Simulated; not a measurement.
# Ge4Ca2Be4, a composed functional: a self-consistent calculation at fixed positions

Program: an electronic-structure code (development build), plane waves with its own PAW datasets. The cell matches entry 7222659 of the Crystallography Open Database, at 1.003 times its volume per atom.

## Input

Lengths are in Å, energies in eV and positions fractional. Keys for the starting density, mixing and convergence are left out.

```yaml
crystal:
  lattice:
    - [4.024296, 0.0, 0.0]
    - [0.0, 4.024296, 0.0]
    - [0.0, 0.0, 9.9306]
  atoms:
    - { symbol: Ge, position: [0.25, 0.25, 0.368] }
    - { symbol: Ge, position: [0.75, 0.75, 0.632] }
    - { symbol: Ca, position: [0.25, 0.25, 0.749] }
    - { symbol: Ca, position: [0.75, 0.75, 0.251] }
    - { symbol: Be, position: [0.25, 0.25, 0.108] }
    - { symbol: Be, position: [0.75, 0.75, 0.892] }
    - { symbol: Ge, position: [0.75, 0.25, 0.0] }
    - { symbol: Ge, position: [0.25, 0.75, 0.0] }
    - { symbol: Be, position: [0.75, 0.25, 0.5] }
    - { symbol: Be, position: [0.25, 0.75, 0.5] }
kpoints:
  mp_grid: { grid: [3, 3, 1], shift: [0, 0, 0] }
magnetization:
  spin_polarized: false
scf:
  occupations: { method: fermi_dirac }
hamiltonian:
  pseudopotentials: { kind: paw }
  xc:
    exchange: pbe
    correlation: pbe
    exx: { coeff: 0.458, omega: 0.263 }
basis:
  ecutwfc: 420
```

## Result

The hybrid ran on the mesh above. Its free energy and density were then corrected to a 5×5×2 mesh, by adding the change that a PBE run showed between the two meshes.

- Free energy: -21197.0215 eV per cell, -2119.7022 eV per atom (its zero depends on the PAW datasets)
- Valence electrons: 84
- k-points at the start of the run: 3
- Spin: not polarised

Electrons near each atom are the smooth valence density's integral over a sphere (radii in Å: Ge 1.40, Ca 1.40, Be 1.31). The spheres may overlap, only waves up to 11 Å⁻¹ are summed, and the values aren't ionic charges.

| Atom | Electrons |
|---|---|
| Ge 1 | 13.08 |
| Ge 2 | 13.08 |
| Ca 3 | 8.44 |
| Ca 4 | 8.44 |
| Be 5 | 2.14 |
| Be 6 | 2.14 |
| Ge 7 | 13.15 |
| Ge 8 | 13.15 |
| Be 9 | 1.83 |
| Be 10 | 1.83 |

Long-wave Fourier components of the smooth valence density, as its integral over the cell times exp(-iG·r), in electrons:

| h k l | d, Å | Re | Im |
|---|---|---|---|
| 0 0 1 | 9.931 | 7.79 | 0.00 |
| 0 0 2 | 4.965 | 9.50 | 0.00 |
| 0 1 1 | 3.730 | -4.17 | 0.00 |
| 0 1 -1 | 3.730 | 4.17 | 0.00 |
| 1 0 1 | 3.730 | -4.17 | 0.00 |
| 1 0 -1 | 3.730 | 4.17 | 0.00 |
| 0 0 3 | 3.310 | 34.9 | 0.00 |
| 0 1 2 | 3.126 | 18.4 | 0.00 |
| 0 1 -2 | 3.126 | -18.4 | 0.00 |
| 1 0 2 | 3.126 | 18.4 | 0.00 |
| 1 0 -2 | 3.126 | -18.4 | 0.00 |
| 1 1 0 | 2.846 | -10.5 | 0.00 |
| 1 -1 0 | 2.846 | 10.5 | 0.00 |
| 1 1 1 | 2.736 | 29.4 | 0.00 |

This state isn't known to be the ground state.
